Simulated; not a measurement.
# Ba3MgV2O9, PBE: a self-consistent calculation at fixed positions

Program: an electronic-structure code (development build), plane waves with its own PAW datasets. The cell is a known structure type with other elements put in, at an estimated volume. It was generated, and needn't be a real material.

## Input

Lengths are in Å, energies in eV and positions fractional. Keys for the starting density, mixing and convergence are left out.

```yaml
crystal:
  lattice:
    - [5.805966, 0.0, 0.0]
    - [-2.902978, 5.028113, 0.0]
    - [0.0, 0.0, 7.133218]
  atoms:
    - { symbol: Ba, position: [0.33333, 0.66667, 0.665] }
    - { symbol: Ba, position: [0.66667, 0.33333, 0.335] }
    - { symbol: Ba, position: [0.0, 0.0, 0.0] }
    - { symbol: Mg, position: [0.0, 0.0, 0.5] }
    - { symbol: V, position: [0.33333, 0.66667, 0.1776] }
    - { symbol: V, position: [0.66667, 0.33333, 0.8224] }
    - { symbol: O, position: [0.5, 0.0, 0.0] }
    - { symbol: O, position: [0.0, 0.5, 0.0] }
    - { symbol: O, position: [0.5, 0.5, 0.0] }
    - { symbol: O, position: [0.17082, 0.34164, 0.32515] }
    - { symbol: O, position: [0.65836, 0.82918, 0.32515] }
    - { symbol: O, position: [0.17082, 0.82918, 0.32515] }
    - { symbol: O, position: [0.34164, 0.17082, 0.67485] }
    - { symbol: O, position: [0.82918, 0.65836, 0.67485] }
    - { symbol: O, position: [0.82918, 0.17082, 0.67485] }
kpoints:
  mp_grid: { grid: [4, 4, 3], shift: [0.0, 0.0, 0.0] }
magnetization:
  spin_polarized: false
scf:
  occupations: { method: tetrahedron }
  lower_state_search: "off"
hamiltonian:
  pseudopotentials: { kind: paw }
  xc: pbe
basis:
  ecutwfc: 420
```

## Result

- Free energy: -30721.0858 eV per cell, -2048.0724 eV per atom (its zero depends on the PAW datasets)
- Valence electrons: 120
- k-points at the start of the run: 9
- Spin: not polarised

Electrons near each atom are the smooth valence density's integral over a sphere (radii in Å: Ba 1.40, Mg 1.40, V 1.40, O 0.95). The spheres may overlap, only waves up to 11 Å⁻¹ are summed, and the values aren't ionic charges.

| Atom | Electrons |
|---|---|
| Ba 1 | 7.38 |
| Ba 2 | 7.38 |
| Ba 3 | 7.38 |
| Mg 4 | 9.45 |
| V 5 | 12.67 |
| V 6 | 12.67 |
| O 7 | 5.59 |
| O 8 | 5.59 |
| O 9 | 5.59 |
| O 10 | 5.62 |
| O 11 | 5.62 |
| O 12 | 5.62 |
| O 13 | 5.62 |
| O 14 | 5.62 |
| O 15 | 5.62 |

Long-wave Fourier components of the smooth valence density, as its integral over the cell times exp(-iG·r), in electrons:

| h k l | d, Å | Re | Im |
|---|---|---|---|
| 0 0 1 | 7.133 | 2.56 | 0.00 |
| 1 0 0 | 5.028 | -3.10 | 0.00 |
| 1 -1 0 | 5.028 | -3.10 | 0.00 |
| 0 1 0 | 5.028 | -3.10 | 0.00 |
| 0 1 1 | 4.110 | 4.42 | 0.00 |
| 0 1 -1 | 4.110 | -26.9 | 0.00 |
| 1 0 1 | 4.110 | -26.9 | 0.00 |
| 1 0 -1 | 4.110 | 4.42 | 0.00 |
| 1 -1 1 | 4.110 | 4.42 | 0.00 |
| 1 -1 -1 | 4.110 | -26.9 | 0.00 |
| 0 0 2 | 3.567 | -5.98 | 0.00 |
| 1 0 2 | 2.909 | 1.03 | 0.00 |
| 1 0 -2 | 2.909 | 19.3 | 0.00 |
| 1 -1 2 | 2.909 | 19.3 | 0.00 |

This state isn't known to be the ground state.
